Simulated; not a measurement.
# Cr2Cl6, PBE with spin-orbit coupling: a self-consistent calculation at fixed positions

Program: an electronic-structure code (development build), plane waves with its own PAW datasets. The cell is a known structure type with other elements put in, at an estimated volume. It was generated, and needn't be a real material.

## Input

Lengths are in Å, energies in eV and positions fractional. Keys for the starting density, mixing and convergence are left out.

```yaml
crystal:
  lattice:
    - [2.95601767, 5.11996727, 0.0]
    - [-2.95601767, 5.11996727, 0.0]
    - [-2.95601767, 1.70665214, 5.68389223]
  atoms:
    - { symbol: Cr, position: [0.3333, 0.3334, 0.9999], spin: 3, spin_axis: [-0.44585, 0.25741, 0.85729] }
    - { symbol: Cr, position: [0.6667, 0.6666, 0.0001], spin: -3, spin_axis: [-0.44585, 0.25741, 0.85729] }
    - { symbol: Cl, position: [0.078, 0.1773, 0.234] }
    - { symbol: Cl, position: [0.7447, 0.844, 0.234] }
    - { symbol: Cl, position: [0.4113, 0.5107, 0.234] }
    - { symbol: Cl, position: [0.922, 0.8227, 0.766] }
    - { symbol: Cl, position: [0.2553, 0.156, 0.766] }
    - { symbol: Cl, position: [0.5887, 0.4893, 0.766] }
kpoints:
  mp_grid: { grid: [4, 4, 3], shift: [0.0, 0.5, 0.0] }
magnetization:
  noncollinear: true
  spin_orbit: true
scf:
  occupations: { method: fermi_dirac, width: 0.0152 }
hamiltonian:
  pseudopotentials: { kind: paw_fr }
  xc: pbe
basis:
  ecutwfc: 420
```

## Result

- Free energy: -13241.5446 eV per cell, -1655.1931 eV per atom (its zero depends on the PAW datasets)
- Energy extrapolated to zero smearing: -13241.5446 eV per cell
- Valence electrons: 70
- k-points at the start of the run: 48
- Spin: spinor wavefunctions
- Total spin moment of the cell: about (0.0, 0.0, 0.0) μB

Electrons near each atom are the smooth valence density's integral over a sphere (radii in Å: Cr 1.40, Cl 1.28). The spheres may overlap, only waves up to 11 Å⁻¹ are summed, and the values aren't ionic charges. The spin moments are the program's own, under a smooth weight round each atom that overlaps its neighbours', so an atom can show some of a neighbour's spin and they needn't add up to the total.

| Atom | Electrons | Spin moment (x, y, z), μB |
|---|---|---|
| Cr 1 | 13.29 | -1.15, 0.66, 2.20 |
| Cr 2 | 13.29 | 1.15, -0.66, -2.20 |
| Cl 3 | 6.23 | 0.00, 0.00, 0.00 |
| Cl 4 | 6.23 | 0.00, 0.00, 0.00 |
| Cl 5 | 6.23 | 0.00, 0.00, 0.00 |
| Cl 6 | 6.23 | 0.00, 0.00, 0.00 |
| Cl 7 | 6.23 | 0.00, 0.00, 0.00 |
| Cl 8 | 6.23 | 0.00, 0.00, 0.00 |

Long-wave Fourier components of the smooth valence density, as its integral over the cell times exp(-iG·r), in electrons:

| h k l | d, Å | Re | Im |
|---|---|---|---|
| 0 0 1 | 5.684 | 27.7 | 0.00 |
| 0 1 1 | 4.904 | -11.6 | 0.00 |
| 1 0 0 | 4.904 | -11.6 | 0.00 |
| 1 1 0 | 4.904 | -11.6 | 0.00 |
| 0 1 0 | 4.389 | -11.1 | 0.00 |
| 1 0 -1 | 4.389 | -11.1 | 0.00 |
| 1 1 1 | 4.389 | -11.1 | 0.00 |
| 1 1 -1 | 3.276 | -9.66 | 0.00 |
| 0 1 2 | 3.276 | -9.66 | 0.00 |
| 1 0 1 | 3.276 | -9.66 | 0.00 |
| 1 -1 -1 | 2.956 | 8.17 | 0.00 |
| 1 2 1 | 2.956 | 8.17 | 0.00 |
| 2 1 0 | 2.956 | 8.17 | 0.00 |
| 0 0 2 | 2.842 | -0.84 | 0.00 |

This state isn't known to be the ground state.
